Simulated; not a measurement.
# Rh2Ca2O6, ωPBEh: a self-consistent calculation at fixed positions

Program: an electronic-structure code (development build), plane waves with its own PAW datasets. The cell is a known structure type with other elements put in, at an estimated volume. It was generated, and needn't be a real material.

## Input

Lengths are in Å, energies in eV and positions fractional. Keys for the starting density, mixing and convergence are left out.

```yaml
crystal:
  lattice:
    - [5.613498, 0.0, 0.0]
    - [0.0, 5.613498, 0.0]
    - [0.0, 0.0, 3.978289]
  atoms:
    - { symbol: Rh, position: [0.0, 0.0, 0.0] }
    - { symbol: Rh, position: [0.5, 0.5, 0.0] }
    - { symbol: Ca, position: [0.0, 0.5, 0.5] }
    - { symbol: Ca, position: [0.5, 0.0, 0.5] }
    - { symbol: O, position: [0.0, 0.0, 0.5] }
    - { symbol: O, position: [0.5, 0.5, 0.5] }
    - { symbol: O, position: [0.2741, 0.7741, 0.0] }
    - { symbol: O, position: [0.2259, 0.2741, 0.0] }
    - { symbol: O, position: [0.7259, 0.2259, 0.0] }
    - { symbol: O, position: [0.7741, 0.7259, 0.0] }
kpoints:
  mp_grid: { grid: [2, 2, 3], shift: [0, 0, 0] }
magnetization:
  spin_polarized: false
scf:
  occupations: { method: fermi_dirac }
hamiltonian:
  pseudopotentials: { kind: paw }
  xc: wpbeh
total_charge: 2
basis:
  ecutwfc: 420
```

## Result

The hybrid ran on the mesh above. Its free energy and density were then corrected to a 3×3×5 mesh, by adding the change that a PBE run showed between the two meshes.

- Free energy: -19863.4211 eV per cell, -1986.3421 eV per atom (its zero depends on the PAW datasets)
- Valence electrons: 88
- k-points at the start of the run: 6
- Spin: not polarised

Electrons near each atom are the smooth valence density's integral over a sphere (radii in Å: Rh 1.40, Ca 1.40, O 0.95). The spheres may overlap, only waves up to 11 Å⁻¹ are summed, and the values aren't ionic charges.

| Atom | Electrons |
|---|---|
| Rh 1 | 16.45 |
| Rh 2 | 16.45 |
| Ca 3 | 8.16 |
| Ca 4 | 8.16 |
| O 5 | 5.59 |
| O 6 | 5.59 |
| O 7 | 5.58 |
| O 8 | 5.58 |
| O 9 | 5.58 |
| O 10 | 5.58 |

Long-wave Fourier components of the smooth valence density, as its integral over the cell times exp(-iG·r), in electrons:

| h k l | d, Å | Re | Im |
|---|---|---|---|
| 0 0 1 | 3.978 | 21.7 | 0.00 |
| 1 1 0 | 3.969 | 21.0 | 0.00 |
| 1 -1 0 | 3.969 | 21.0 | 0.00 |
| 1 1 1 | 2.810 | 21.1 | 0.00 |
| 1 1 -1 | 2.810 | 21.1 | 0.00 |
| 1 -1 1 | 2.810 | 21.1 | 0.00 |
| 1 -1 -1 | 2.810 | 21.1 | 0.00 |
| 0 2 0 | 2.807 | 22.4 | 0.00 |
| 2 0 0 | 2.807 | 22.4 | 0.00 |
| 1 2 0 | 2.510 | 4.64 | 0.00 |
| 1 -2 0 | 2.510 | -4.64 | 0.00 |
| 2 1 0 | 2.510 | -4.64 | 0.00 |
| 2 -1 0 | 2.510 | 4.64 | 0.00 |
| 0 2 1 | 2.293 | -13.2 | 0.00 |

This state isn't known to be the ground state.
